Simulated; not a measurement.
# La3Fe3Ge9, PBE: a self-consistent calculation at fixed positions

Program: an electronic-structure code (development build), plane waves with its own PAW datasets. The cell is a slab in vacuum. It was generated, and needn't be a real material.

## Input

Lengths are in Å, energies in eV and positions fractional. Keys for the starting density, mixing and convergence are left out.

```yaml
crystal:
  lattice:
    - [4.594788, 0.0, 0.0]
    - [2.456439, -5.612101, 0.0]
    - [0.0, 0.0, 20.158846]
  atoms:
    - { symbol: La, position: [0.086301, 0.869359, 0.089269] }
    - { symbol: La, position: [0.258831, 0.539601, 0.290453] }
    - { symbol: La, position: [0.407746, 0.209659, 0.502783] }
    - { symbol: Fe, position: [0.360764, 0.283447, 0.020628], spin: 4.0 }
    - { symbol: Fe, position: [0.514348, 0.963174, 0.224069], spin: -4.0 }
    - { symbol: Fe, position: [0.704018, 0.663477, 0.429822], spin: 4.0 }
    - { symbol: Ge, position: [0.691532, 0.589447, 0.179645] }
    - { symbol: Ge, position: [0.85911, 0.267721, 0.387215] }
    - { symbol: Ge, position: [0.016739, 0.96008, 0.588996] }
    - { symbol: Ge, position: [0.73737, 0.454869, 0.038948] }
    - { symbol: Ge, position: [0.960011, 0.103647, 0.251929] }
    - { symbol: Ge, position: [0.12379, 0.797253, 0.457043] }
    - { symbol: Ge, position: [0.348482, 0.273854, 0.137581] }
    - { symbol: Ge, position: [0.522462, 0.983367, 0.349154] }
    - { symbol: Ge, position: [0.706861, 0.639614, 0.548008] }
kpoints:
  mp_grid: { grid: [4, 3, 1], shift: [0.5, 0.0, 0.0] }
magnetization:
  spin_polarized: true
scf:
  occupations: { method: fermi_dirac }
hamiltonian:
  pseudopotentials: { kind: paw }
  xc: pbe
basis:
  ecutwfc: 420
```

## Result

- Free energy: -70848.6297 eV per cell, -4723.2420 eV per atom (its zero depends on the PAW datasets)
- Energy extrapolated to zero smearing: -70848.4386 eV per cell
- Valence electrons: 207
- k-points at the start of the run: 6
- Spin: collinear

Electrons near each atom are the smooth valence density's integral over a sphere (radii in Å: La 1.40, Fe 1.40, Ge 1.40). The spheres may overlap, only waves up to 11 Å⁻¹ are summed, and the values aren't ionic charges. The spin moments are the program's own, from other spheres that don't overlap.

| Atom | Electrons | Spin moment, μB |
|---|---|---|
| La 1 | 8.10 | -0.04 |
| La 2 | 8.14 | 0.01 |
| La 3 | 8.14 | -0.01 |
| Fe 4 | 15.35 | 2.48 |
| Fe 5 | 15.83 | -0.68 |
| Fe 6 | 15.85 | 0.66 |
| Ge 7 | 12.93 | 0.01 |
| Ge 8 | 12.86 | -0.01 |
| Ge 9 | 12.59 | -0.01 |
| Ge 10 | 12.84 | -0.03 |
| Ge 11 | 12.85 | 0.02 |
| Ge 12 | 12.85 | -0.02 |
| Ge 13 | 12.88 | -0.02 |
| Ge 14 | 12.86 | 0.00 |
| Ge 15 | 12.74 | -0.01 |

Long-wave Fourier components of the smooth valence density, as its integral over the cell times exp(-iG·r), in electrons:

| h k l | d, Å | Re | Im |
|---|---|---|---|
| 0 0 1 | 20.159 | -29.1 | -93.1 |
| 0 0 2 | 10.079 | 29.6 | -17.9 |
| 0 0 3 | 6.720 | -10.4 | -9.39 |
| 0 1 0 | 5.612 | 7.41 | -1.41 |
| 0 1 1 | 5.407 | -27.0 | -43.2 |
| 0 1 -1 | 5.407 | -10.8 | -27.4 |
| 0 0 4 | 5.040 | 13.7 | -5.68 |
| 0 1 2 | 4.903 | -29.2 | 7.50 |
| 0 1 -2 | 4.903 | -21.9 | -0.03 |
| 0 1 3 | 4.307 | -3.57 | 0.16 |
| 0 1 -3 | 4.307 | 9.53 | -52.4 |
| 1 1 0 | 4.294 | -11.9 | -17.8 |
| 1 0 0 | 4.209 | -14.3 | 18.8 |
| 1 1 1 | 4.199 | -18.4 | 28.2 |

This state isn't known to be the ground state.
